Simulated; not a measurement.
# AsBO4, PBE: a self-consistent calculation at fixed positions

Program: an electronic-structure code (development build), plane waves with its own PAW datasets. The cell matches entry 1010300 of the Crystallography Open Database, at 1.033 times its volume per atom.

## Input

Lengths are in Å, energies in eV and positions fractional. Keys for the starting density, mixing and convergence are left out.

```yaml
crystal:
  lattice:
    - [0.0, 4.505938, 0.0]
    - [4.505938, 0.0, 0.0]
    - [2.252969, 2.252969, -3.434539]
  atoms:
    - { symbol: As, position: [0.0, 0.0, 0.0] }
    - { symbol: B, position: [0.75, 0.25, 0.5] }
    - { symbol: O, position: [0.4, 0.3, 0.72] }
    - { symbol: O, position: [0.7, 0.12, 0.28] }
    - { symbol: O, position: [0.88, 0.98, 0.72] }
    - { symbol: O, position: [0.02, 0.6, 0.28] }
kpoints:
  mp_grid: { grid: [5, 5, 5], shift: [0.0, 0.0, 0.0] }
magnetization:
  spin_polarized: false
scf:
  occupations: { method: fermi_dirac, width: 0.0101 }
  lower_state_search: "off"
hamiltonian:
  pseudopotentials: { kind: paw }
  xc: pbe
basis:
  ecutwfc: 420
```

## Result

- Free energy: -7281.7127 eV per cell, -1213.6188 eV per atom (its zero depends on the PAW datasets)
- Energy extrapolated to zero smearing: -7281.7127 eV per cell
- Valence electrons: 42
- k-points at the start of the run: 21
- Spin: not polarised

Electrons near each atom are the smooth valence density's integral over a sphere (radii in Å: As 1.40, B 1.15, O 0.95). The spheres may overlap, only waves up to 11 Å⁻¹ are summed, and the values aren't ionic charges.

| Atom | Electrons |
|---|---|
| As 1 | 16.89 |
| B 2 | 4.58 |
| O 3 | 5.91 |
| O 4 | 5.91 |
| O 5 | 5.91 |
| O 6 | 5.91 |

Long-wave Fourier components of the smooth valence density, as its integral over the cell times exp(-iG·r), in electrons:

| h k l | d, Å | Re | Im |
|---|---|---|---|
| 0 1 0 | 3.768 | 14.0 | -6.11 |
| 0 1 1 | 3.768 | 14.0 | 6.11 |
| 1 0 0 | 3.768 | 14.0 | 6.11 |
| 1 0 1 | 3.768 | 14.0 | -6.11 |
| 0 0 1 | 3.434 | 5.58 | 0.00 |
| 1 1 1 | 3.186 | 8.29 | 0.00 |
| 1 -1 0 | 3.186 | 8.29 | 0.00 |
| 1 1 0 | 2.336 | 8.99 | 12.2 |
| 1 1 2 | 2.336 | 8.99 | -12.2 |
| 1 -1 1 | 2.336 | 8.99 | 12.2 |
| 1 -1 -1 | 2.336 | 8.99 | -12.2 |
| 0 2 1 | 2.253 | -1.30 | 0.00 |
| 2 0 1 | 2.253 | -1.30 | 0.00 |
| 0 1 2 | 2.041 | 4.69 | 1.41 |

This state isn't known to be the ground state.
